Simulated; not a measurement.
# Cu2Ge2Cl2, PBE: a self-consistent calculation at fixed positions

Program: an electronic-structure code (development build), plane waves with its own PAW datasets. The cell is a known structure type with other elements put in, at an estimated volume. It was generated, and needn't be a real material.

## Input

Lengths are in Å, energies in eV and positions fractional. Keys for the starting density, mixing and convergence are left out.

```yaml
crystal:
  lattice:
    - [3.77777229, 0.0, 0.0]
    - [0.0, 3.767336, 0.0]
    - [0.0, 0.0, 8.00428509]
  atoms:
    - { symbol: Cu, position: [0.0, 0.5, 0.07], spin: 1, spin_axis: [-0.40124, -0.91208, -0.08436] }
    - { symbol: Cu, position: [0.5, 0.0, 0.93], spin: 1, spin_axis: [0.21369, -0.33309, -0.91836] }
    - { symbol: Ge, position: [0.0, 0.0, 0.94] }
    - { symbol: Ge, position: [0.5, 0.5, 0.06] }
    - { symbol: Cl, position: [0.0, 0.0, 0.3] }
    - { symbol: Cl, position: [0.5, 0.5, 0.7] }
kpoints:
  mp_grid: { grid: [5, 5, 3], shift: [0.0, 0.5, 0.5] }
magnetization:
  noncollinear: true
  spin_orbit: false
scf:
  occupations: { method: fermi_dirac }
hamiltonian:
  pseudopotentials: { kind: paw }
  xc: pbe
basis:
  ecutwfc: 420
```

## Result

- Free energy: -23990.2579 eV per cell, -3998.3763 eV per atom (its zero depends on the PAW datasets)
- Energy extrapolated to zero smearing: -23990.2418 eV per cell
- Valence electrons: 80
- k-points at the start of the run: 18
- Spin: spinor wavefunctions, with every site's spin moment under 0.01 μB

Electrons near each atom are the smooth valence density's integral over a sphere (radii in Å: Cu 1.40, Ge 1.40, Cl 1.28). The spheres may overlap, only waves up to 11 Å⁻¹ are summed, and the values aren't ionic charges.

| Atom | Electrons |
|---|---|
| Cu 1 | 20.37 |
| Cu 2 | 20.37 |
| Ge 3 | 14.75 |
| Ge 4 | 14.75 |
| Cl 5 | 6.12 |
| Cl 6 | 6.12 |

Long-wave Fourier components of the smooth valence density, as its integral over the cell times exp(-iG·r), in electrons:

| h k l | d, Å | Re | Im |
|---|---|---|---|
| 0 0 1 | 8.004 | 53.1 | 0.00 |
| 0 0 2 | 4.002 | 29.2 | 0.00 |
| 1 0 1 | 3.416 | 0.00 | -13.2 |
| 1 0 -1 | 3.416 | 0.00 | 13.2 |
| 0 1 1 | 3.409 | 0.00 | 12.7 |
| 0 1 -1 | 3.409 | 0.00 | -12.7 |
| 1 0 2 | 2.747 | 0.00 | -5.41 |
| 1 0 -2 | 2.747 | 0.00 | 5.41 |
| 0 1 2 | 2.743 | 0.00 | 37.5 |
| 0 1 -2 | 2.743 | 0.00 | -37.5 |
| 0 0 3 | 2.668 | 19.5 | 0.00 |
| 1 1 0 | 2.668 | -3.83 | 0.00 |
| 1 -1 0 | 2.668 | -3.83 | 0.00 |
| 1 1 1 | 2.531 | -9.57 | 0.00 |

This state isn't known to be the ground state.
